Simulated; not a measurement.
# SnCo2Nb, r2SCAN with spin-orbit coupling: a self-consistent calculation at fixed positions

Program: an electronic-structure code (development build), plane waves with its own PAW datasets. The cell is strained, with displaced atoms. It was generated, and needn't be a real material.

## Input

Lengths are in Å, energies in eV and positions fractional. Keys for the starting density, mixing and convergence are left out.

```yaml
crystal:
  lattice:
    - [-0.037308, 3.041696, 3.028531]
    - [3.075058, -0.001185, 2.992407]
    - [3.15843, 3.088946, -0.084557]
  atoms:
    - { symbol: Sn, position: [0.529022, 0.48973, 0.489348] }
    - { symbol: Co, position: [0.220135, 0.258995, 0.235996], spin: 3, spin_axis: [0.06876, 0.93296, -0.35336] }
    - { symbol: Co, position: [0.74559, 0.749669, 0.741179], spin: 3, spin_axis: [0.06876, 0.93296, -0.35336] }
    - { symbol: Nb, position: [0.997307, 0.996967, 0.989933], spin: 1, spin_axis: [0.06876, 0.93296, -0.35336] }
kpoints:
  mp_grid: { grid: [5, 5, 5], shift: [0.0, 0.5, 0.0] }
magnetization:
  noncollinear: true
  spin_orbit: true
scf:
  occupations: { method: fermi_dirac }
hamiltonian:
  pseudopotentials: { kind: paw_fr }
  xc: r2scan
basis:
  ecutwfc: 500
```

## Result

- Free energy: -20847.3341 eV per cell, -5211.8335 eV per atom (its zero depends on the PAW datasets)
- Energy extrapolated to zero smearing: -20847.3045 eV per cell
- Valence electrons: 61
- k-points at the start of the run: 125
- Spin: spinor wavefunctions
- Total spin moment of the cell: about (0.2, 2.8, -1.0) μB

Electrons near each atom are the smooth valence density's integral over a sphere (radii in Å: Sn 1.40, Co 1.39, Nb 1.40). The spheres may overlap, only waves up to 11 Å⁻¹ are summed, and the values aren't ionic charges. The spin moments are the program's own, under a smooth weight round each atom that overlaps its neighbours', so an atom can show some of a neighbour's spin and they needn't add up to the total.

| Atom | Electrons | Spin moment (x, y, z), μB |
|---|---|---|
| Sn 1 | 12.59 | 0.00, 0.01, -0.01 |
| Co 2 | 16.89 | 0.09, 1.26, -0.48 |
| Co 3 | 16.87 | 0.09, 1.27, -0.48 |
| Nb 4 | 11.41 | 0.01, 0.16, -0.06 |

Long-wave Fourier components of the smooth valence density, as its integral over the cell times exp(-iG·r), in electrons:

| h k l | d, Å | Re | Im |
|---|---|---|---|
| 0 0 1 | 3.643 | -0.84 | -0.09 |
| 1 0 0 | 3.570 | 1.03 | 2.07 |
| 0 1 0 | 3.516 | -2.10 | -0.42 |
| 1 1 1 | 3.513 | -3.15 | 0.98 |
| 0 1 1 | 3.133 | -10.3 | 0.56 |
| 1 0 1 | 3.065 | -9.85 | -4.97 |
| 1 1 0 | 3.051 | -10.3 | -2.79 |
| 1 0 -1 | 2.229 | 31.1 | -0.92 |
| 1 1 2 | 2.207 | 30.4 | 5.40 |
| 0 1 -1 | 2.179 | 30.5 | -2.23 |
| 1 -1 0 | 2.176 | 30.1 | 1.33 |
| 2 1 1 | 2.146 | 29.0 | 4.33 |
| 1 2 1 | 2.145 | 29.9 | 3.09 |
| 0 1 2 | 1.912 | -1.53 | -0.48 |

This state isn't known to be the ground state.
